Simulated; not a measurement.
# SrAu5, a composed functional: a self-consistent calculation at fixed positions

Program: an electronic-structure code (development build), plane waves with its own PAW datasets. The cell is strained, with displaced atoms. It was generated, and needn't be a real material.

## Input

Lengths are in Å, energies in eV and positions fractional. Keys for the starting density, mixing and convergence are left out.

```yaml
crystal:
  lattice:
    - [2.71568, 5.218144, 0.152669]
    - [-2.930691, 5.342281, 0.16341]
    - [-0.008811, 0.149701, 4.628211]
  atoms:
    - { symbol: Sr, position: [0.048043, 0.930484, 0.049491] }
    - { symbol: Au, position: [0.310309, 0.36465, 0.02228] }
    - { symbol: Au, position: [0.687064, 0.645849, 0.005479] }
    - { symbol: Au, position: [0.534685, 0.489719, 0.491921] }
    - { symbol: Au, position: [0.538892, 0.989683, 0.432284] }
    - { symbol: Au, position: [0.961994, 0.488806, 0.485387] }
kpoints:
  mp_grid: { grid: [4, 4, 4], shift: [0.0, 0.5, 0.5] }
magnetization:
  spin_polarized: false
scf:
  occupations: { method: fermi_dirac }
  lower_state_search: "off"
hamiltonian:
  pseudopotentials: { kind: paw }
  xc:
    exchange: { pbe: { weight: 1.0, kappa: 0.912, mu: 0.1516 } }
    correlation: pbe
basis:
  ecutwfc: 420
```

## Result

- Free energy: -68706.4609 eV per cell, -11451.0768 eV per atom (its zero depends on the PAW datasets)
- Energy extrapolated to zero smearing: -68706.4210 eV per cell
- Valence electrons: 105
- k-points at the start of the run: 32
- Spin: not polarised

Electrons near each atom are the smooth valence density's integral over a sphere (radii in Å: Sr 1.40, Au 1.40). The spheres may overlap, only waves up to 11 Å⁻¹ are summed, and the values aren't ionic charges.

| Atom | Electrons |
|---|---|
| Sr 1 | 7.99 |
| Au 2 | 17.82 |
| Au 3 | 17.91 |
| Au 4 | 17.85 |
| Au 5 | 17.84 |
| Au 6 | 17.98 |

Long-wave Fourier components of the smooth valence density, as the integral over the cell of the density times exp(-iG·r), in electrons:

| h k l | d, Å | Re | Im |
|---|---|---|---|
| 1 1 0 | 5.269 | -23.3 | -3.07 |
| 0 1 0 | 5.064 | -29.5 | 2.58 |
| 1 0 0 | 4.889 | -20.5 | 8.68 |
| 0 0 1 | 4.622 | -7.54 | -13.3 |
| 1 1 1 | 3.587 | 6.05 | 10.2 |
| 0 1 1 | 3.469 | 2.14 | 0.25 |
| 1 0 1 | 3.405 | 6.57 | -6.21 |
| 1 1 -1 | 3.372 | 1.86 | -0.51 |
| 0 1 -1 | 3.361 | 2.23 | 7.20 |
| 1 0 -1 | 3.314 | 6.45 | -13.9 |
| 1 2 0 | 3.040 | 14.4 | 7.93 |
| 2 1 0 | 2.927 | 17.1 | -7.61 |
| 1 -1 0 | 2.821 | 13.3 | -3.47 |
| 2 2 0 | 2.634 | 20.2 | 0.81 |

This state isn't known to be the ground state.
